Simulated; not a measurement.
# H2BaGe2, r2SCAN: a self-consistent calculation at fixed positions

Program: an electronic-structure code (development build), plane waves with its own PAW datasets. The cell is a known structure type with other elements put in, at an estimated volume. It was generated, and needn't be a real material.

## Input

Lengths are in Å, energies in eV and positions fractional. Keys for the starting density, mixing and convergence are left out.

```yaml
crystal:
  lattice:
    - [2.24165, 3.882648, 0.0]
    - [-2.24165, 3.882648, 0.0]
    - [0.0, 0.0, 4.850093]
  atoms:
    - { symbol: H, position: [0.3333, 0.3334, 0.1232] }
    - { symbol: H, position: [0.6667, 0.6666, 0.8768] }
    - { symbol: Ba, position: [0.0, 0.0, 0.0] }
    - { symbol: Ge, position: [0.3333, 0.3334, 0.468] }
    - { symbol: Ge, position: [0.6667, 0.6666, 0.532] }
kpoints:
  mp_grid: { grid: [5, 5, 4], shift: [0.0, 0.0, 0.5] }
magnetization:
  spin_polarized: false
scf:
  occupations: { method: fermi_dirac }
  lower_state_search: "off"
hamiltonian:
  pseudopotentials: { kind: paw }
  xc: r2scan
basis:
  ecutwfc: 500
```

## Result

- Free energy: -14603.3542 eV per cell, -2920.6708 eV per atom (its zero depends on the PAW datasets)
- Energy extrapolated to zero smearing: -14603.3333 eV per cell
- Valence electrons: 40
- k-points at the start of the run: 30
- Spin: not polarised

Electrons near each atom are the smooth valence density's integral over a sphere (radii in Å: H 0.66, Ba 1.40, Ge 1.40). The spheres may overlap, only waves up to 11 Å⁻¹ are summed, and the values aren't ionic charges.

| Atom | Electrons |
|---|---|
| H 1 | 0.68 |
| H 2 | 0.68 |
| Ba 3 | 7.38 |
| Ge 4 | 13.08 |
| Ge 5 | 13.08 |

Long-wave Fourier components of the smooth valence density, as its integral over the cell times exp(-iG·r), in electrons:

| h k l | d, Å | Re | Im |
|---|---|---|---|
| 0 0 1 | 4.850 | -15.8 | 0.00 |
| 0 1 0 | 3.883 | -6.81 | 0.00 |
| 1 0 0 | 3.883 | -6.79 | 0.00 |
| 1 1 0 | 3.883 | -6.79 | 0.00 |
| 0 1 1 | 3.031 | 8.36 | 0.00 |
| 0 1 -1 | 3.031 | 16.6 | 0.00 |
| 1 0 1 | 3.031 | 8.35 | 0.00 |
| 1 0 -1 | 3.031 | 16.6 | 0.00 |
| 1 1 1 | 3.031 | 16.6 | 0.00 |
| 1 1 -1 | 3.031 | 8.35 | 0.00 |
| 0 0 2 | 2.425 | 17.7 | 0.00 |
| 1 2 0 | 2.242 | 18.6 | 0.00 |
| 1 -1 0 | 2.242 | 18.6 | 0.00 |
| 2 1 0 | 2.242 | 18.6 | 0.00 |

This state isn't known to be the ground state.
